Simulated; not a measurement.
# Ca2C2O6, a composed functional: a self-consistent calculation at fixed positions

Program: an electronic-structure code (development build), plane waves with its own PAW datasets. The cell matches entry 4502443 of the Crystallography Open Database, at 1.027 times its volume per atom.

## Input

Lengths are in Å, energies in eV and positions fractional. Keys for the starting density, mixing and convergence are left out.

```yaml
crystal:
  lattice:
    - [5.020871, 0.0, 0.0]
    - [-2.510435, 4.348207, 0.0]
    - [-2.510435, 1.449402, 5.715371]
  atoms:
    - { symbol: Ca, position: [0.0, 0.0, 0.0] }
    - { symbol: Ca, position: [0.5, 0.5, 0.5] }
    - { symbol: C, position: [0.25, 0.75, 0.75] }
    - { symbol: C, position: [0.75, 0.25, 0.25] }
    - { symbol: O, position: [0.5079, 0.75, 0.75] }
    - { symbol: O, position: [0.25, 0.0079, 0.75] }
    - { symbol: O, position: [0.9921, 0.4921, 0.75] }
    - { symbol: O, position: [0.4921, 0.25, 0.25] }
    - { symbol: O, position: [0.75, 0.9921, 0.25] }
    - { symbol: O, position: [0.0079, 0.5079, 0.25] }
kpoints:
  mp_grid: { grid: [3, 3, 2], shift: [0, 0, 0] }
magnetization:
  spin_polarized: false
scf:
  occupations: { method: fermi_dirac, width: 0.1204 }
hamiltonian:
  pseudopotentials: { kind: paw }
  xc:
    exchange: pbe
    correlation: pbe
    exx: { coeff: 0.467, omega: 0.12 }
basis:
  ecutwfc: 420
```

## Result

The hybrid ran on the mesh above. Its free energy and density were then corrected to a 4×4×3 mesh, by adding the change that a PBE run showed between the two meshes.

- Free energy: -7549.8002 eV per cell, -754.9800 eV per atom (its zero depends on the PAW datasets)
- Valence electrons: 64
- k-points at the start of the run: 8
- Spin: not polarised

Electrons near each atom are the smooth valence density's integral over a sphere (radii in Å: Ca 1.40, C 1.06, O 0.95). The spheres may overlap, only waves up to 11 Å⁻¹ are summed, and the values aren't ionic charges.

| Atom | Electrons |
|---|---|
| Ca 1 | 8.45 |
| Ca 2 | 8.45 |
| C 3 | 5.83 |
| C 4 | 5.83 |
| O 5 | 6.02 |
| O 6 | 6.02 |
| O 7 | 6.02 |
| O 8 | 6.02 |
| O 9 | 6.02 |
| O 10 | 6.02 |

Long-wave Fourier components of the smooth valence density, as its integral over the cell times exp(-iG·r), in electrons:

| h k l | d, Å | Re | Im |
|---|---|---|---|
| 1 0 -1 | 3.878 | -0.76 | 0.00 |
| 1 -1 0 | 3.878 | -0.76 | 0.00 |
| 0 1 1 | 3.878 | -0.76 | 0.00 |
| 0 1 -1 | 3.053 | 23.6 | 0.00 |
| 1 0 1 | 3.053 | 23.6 | 0.00 |
| 1 -1 -2 | 3.053 | 23.6 | 0.00 |
| 0 0 2 | 2.858 | -19.4 | 0.00 |
| 1 1 0 | 2.510 | 3.81 | 0.00 |
| 1 -2 -1 | 2.510 | 3.81 | 0.00 |
| 2 -1 -1 | 2.510 | 3.81 | 0.00 |
| 1 1 1 | 2.299 | 15.3 | 0.00 |
| 1 1 -1 | 2.299 | -15.3 | 0.00 |
| 1 -2 0 | 2.299 | 15.3 | 0.00 |
| 1 -2 -2 | 2.299 | -15.3 | 0.00 |

This state isn't known to be the ground state.
